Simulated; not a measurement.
# B3Se3As, a composed functional: a self-consistent calculation at fixed positions

Program: an electronic-structure code (development build), plane waves with its own PAW datasets. The cell is a known structure type with other elements put in, at an estimated volume. It was generated, and needn't be a real material.

## Input

Lengths are in Å, energies in eV and positions fractional. Keys for the starting density, mixing and convergence are left out.

```yaml
crystal:
  lattice:
    - [4.229471, 2.441883, 2.026606]
    - [-4.229471, 2.441883, 2.026606]
    - [0.0, -4.883775, 2.026606]
  atoms:
    - { symbol: B, position: [0.2052, 0.2052, 0.5896] }
    - { symbol: B, position: [0.5896, 0.2052, 0.2052] }
    - { symbol: B, position: [0.2052, 0.5896, 0.2052] }
    - { symbol: Se, position: [0.6532, 0.6532, 0.0376] }
    - { symbol: Se, position: [0.0376, 0.6532, 0.6532] }
    - { symbol: Se, position: [0.6532, 0.0376, 0.6532] }
    - { symbol: As, position: [0.745, 0.745, 0.745] }
kpoints:
  mp_grid: { grid: [4, 4, 4], shift: [0.0, 0.0, 0.0] }
magnetization:
  spin_polarized: false
scf:
  occupations: { method: fermi_dirac }
  lower_state_search: "off"
hamiltonian:
  pseudopotentials: { kind: paw }
  xc:
    exchange: { pbe: { weight: 1.0, kappa: 0.482, mu: 0.223 } }
    correlation: pbe
basis:
  ecutwfc: 420
```

## Result

- Free energy: -21685.5616 eV per cell, -3097.9374 eV per atom (its zero depends on the PAW datasets)
- Energy extrapolated to zero smearing: -21685.5412 eV per cell
- Valence electrons: 72
- k-points at the start of the run: 13
- Spin: not polarised

Electrons near each atom are the smooth valence density's integral over a sphere (radii in Å: B 1.15, Se 1.40, As 1.40). The spheres may overlap, only waves up to 11 Å⁻¹ are summed, and the values aren't ionic charges.

| Atom | Electrons |
|---|---|
| B 1 | 1.99 |
| B 2 | 1.99 |
| B 3 | 1.99 |
| Se 4 | 15.70 |
| Se 5 | 15.70 |
| Se 6 | 15.70 |
| As 7 | 16.45 |

Long-wave Fourier components of the smooth valence density, as its integral over the cell times exp(-iG·r), in electrons:

| h k l | d, Å | Re | Im |
|---|---|---|---|
| 0 0 1 | 4.678 | -3.21 | 28.3 |
| 0 1 0 | 4.678 | -3.21 | 28.3 |
| 1 0 0 | 4.678 | -3.21 | 28.3 |
| 0 1 -1 | 4.229 | 4.62 | 0.00 |
| 1 0 -1 | 4.229 | 4.62 | 0.00 |
| 1 -1 0 | 4.229 | 4.62 | 0.00 |
| 1 1 -1 | 3.137 | 18.4 | -3.51 |
| 1 -1 1 | 3.137 | 18.4 | -3.51 |
| 1 -1 -1 | 3.137 | 18.4 | 3.51 |
| 1 1 0 | 2.808 | -21.2 | 10.4 |
| 0 1 1 | 2.808 | -21.2 | 10.4 |
| 1 0 1 | 2.808 | -21.2 | 10.4 |
| 2 0 -1 | 2.520 | -14.1 | 2.66 |
| 0 1 -2 | 2.520 | -14.1 | -2.66 |

This state isn't known to be the ground state.
